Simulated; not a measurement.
# Se2K2Cu2, PBE: a self-consistent calculation at fixed positions

Program: an electronic-structure code (development build), plane waves with its own PAW datasets. The cell matches entry 7221372 of the Crystallography Open Database, at 1.010 times its volume per atom.

## Input

Lengths are in Å, energies in eV and positions fractional. Keys for the starting density, mixing and convergence are left out.

```yaml
crystal:
  lattice:
    - [4.19434645, 0.0, 0.0]
    - [-2.09717323, 3.63241441, 0.0]
    - [0.0, 0.0, 9.57274286]
  atoms:
    - { symbol: Se, position: [0.3333, 0.6667, 0.25] }
    - { symbol: Se, position: [0.6666, 0.3333, 0.75] }
    - { symbol: K, position: [0.0, 0.0, 0.0] }
    - { symbol: K, position: [0.0, 0.0, 0.5] }
    - { symbol: Cu, position: [0.3333, 0.6667, 0.75] }
    - { symbol: Cu, position: [0.6666, 0.3333, 0.25] }
kpoints:
  mp_grid: { grid: [5, 5, 2], shift: [0.0, 0.0, 0.5] }
magnetization:
  spin_polarized: false
scf:
  occupations: { method: fermi_dirac, width: 0.1453 }
  lower_state_search: "off"
hamiltonian:
  pseudopotentials: { kind: paw }
  xc: pbe
basis:
  ecutwfc: 420
```

## Result

- Free energy: -27268.1456 eV per cell, -4544.6909 eV per atom (its zero depends on the PAW datasets)
- Energy extrapolated to zero smearing: -27268.1348 eV per cell
- Valence electrons: 88
- k-points at the start of the run: 9
- Spin: not polarised

Electrons near each atom are the smooth valence density's integral over a sphere (radii in Å: Se 1.40, K 1.40, Cu 1.40). The spheres may overlap, only waves up to 11 Å⁻¹ are summed, and the values aren't ionic charges.

| Atom | Electrons |
|---|---|
| Se 1 | 15.14 |
| Se 2 | 15.14 |
| K 3 | 7.78 |
| K 4 | 7.78 |
| Cu 5 | 18.55 |
| Cu 6 | 18.55 |

Long-wave Fourier components of the smooth valence density, as its integral over the cell times exp(-iG·r), in electrons:

| h k l | d, Å | Re | Im |
|---|---|---|---|
| 0 0 2 | 4.786 | -47.5 | 0.00 |
| 0 1 0 | 3.632 | -16.1 | 0.00 |
| 1 0 0 | 3.632 | -16.2 | -0.01 |
| 1 -1 0 | 3.632 | -16.2 | -0.01 |
| 0 1 1 | 3.396 | -6.16 | 0.00 |
| 0 1 -1 | 3.396 | 6.16 | 0.00 |
| 1 0 1 | 3.396 | 6.16 | 0.00 |
| 1 0 -1 | 3.396 | -6.16 | 0.00 |
| 1 -1 1 | 3.396 | -6.16 | 0.00 |
| 1 -1 -1 | 3.396 | 6.16 | 0.00 |
| 0 1 2 | 2.893 | 34.7 | 0.00 |
| 0 1 -2 | 2.893 | 34.7 | 0.00 |
| 1 0 2 | 2.893 | 34.7 | 0.01 |
| 1 0 -2 | 2.893 | 34.7 | 0.01 |

This state isn't known to be the ground state.
